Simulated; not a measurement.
# FeLa3O7, a composed functional: a self-consistent calculation at fixed positions

Program: an electronic-structure code (development build), plane waves with its own PAW datasets. The cell is a known structure type with other elements put in, at an estimated volume. It was generated, and needn't be a real material.

## Input

Lengths are in Å, energies in eV and positions fractional. Keys for the starting density, mixing and convergence are left out.

```yaml
crystal:
  lattice:
    - [0.0, 3.136965, 0.0]
    - [5.69765, -1.568483, 3.432319]
    - [5.69765, 1.568483, -3.432319]
  atoms:
    - { symbol: Fe, position: [0.665, 0.665, 0.335] }
    - { symbol: La, position: [0.705, 0.205, 0.795] }
    - { symbol: La, position: [0.896, 0.1288, 0.3368] }
    - { symbol: La, position: [0.896, 0.6632, 0.8712] }
    - { symbol: O, position: [0.987, 0.987, 0.013] }
    - { symbol: O, position: [0.607, 0.9083, 0.6943] }
    - { symbol: O, position: [0.607, 0.3057, 0.0917] }
    - { symbol: O, position: [0.223, 0.874, 0.428] }
    - { symbol: O, position: [0.223, 0.572, 0.126] }
    - { symbol: O, position: [0.386, 0.271, 0.499] }
    - { symbol: O, position: [0.386, 0.501, 0.729] }
kpoints:
  mp_grid: { grid: [6, 3, 3], shift: [0.0, 0.5, 0.5] }
magnetization:
  spin_polarized: false
scf:
  occupations: { method: fermi_dirac, width: 0.1454 }
  lower_state_search: "off"
hamiltonian:
  pseudopotentials: { kind: paw }
  xc: { exchange: r2scan, correlation: pbesol }
basis:
  ecutwfc: 500
```

## Result

- Free energy: -27304.7591 eV per cell, -2482.2508 eV per atom (its zero depends on the PAW datasets)
- Energy extrapolated to zero smearing: -27304.4968 eV per cell
- Valence electrons: 91
- k-points at the start of the run: 20
- Spin: not polarised

Electrons near each atom are the smooth valence density's integral over a sphere (radii in Å: Fe 1.40, La 1.40, O 0.95). The spheres may overlap, only waves up to 11 Å⁻¹ are summed, and the values aren't ionic charges.

| Atom | Electrons |
|---|---|
| Fe 1 | 14.98 |
| La 2 | 8.70 |
| La 3 | 8.92 |
| La 4 | 8.92 |
| O 5 | 5.78 |
| O 6 | 5.88 |
| O 7 | 5.88 |
| O 8 | 5.72 |
| O 9 | 5.72 |
| O 10 | 5.73 |
| O 11 | 5.73 |

Long-wave Fourier components of the smooth valence density, as its integral over the cell times exp(-iG·r), in electrons:

| h k l | d, Å | Re | Im |
|---|---|---|---|
| 0 0 1 | 5.880 | -2.63 | -4.66 |
| 0 1 0 | 5.880 | -2.63 | 4.66 |
| 0 1 1 | 5.698 | 0.95 | 0.00 |
| 0 1 -1 | 3.432 | -8.15 | -5.75 |
| 0 1 2 | 3.324 | -2.90 | -3.57 |
| 0 2 1 | 3.324 | -2.90 | 3.57 |
| 1 0 1 | 3.025 | 11.2 | 0.00 |
| 1 -1 0 | 3.025 | 11.2 | 0.00 |
| 0 0 2 | 2.940 | -5.20 | 9.56 |
| 0 2 0 | 2.940 | -5.20 | -9.56 |
| 1 0 0 | 2.853 | -8.30 | 9.12 |
| 1 -1 1 | 2.853 | -8.30 | -9.12 |
| 0 2 2 | 2.849 | 12.9 | 0.00 |
| 1 -2 0 | 2.551 | -2.84 | -6.26 |

This state isn't known to be the ground state.
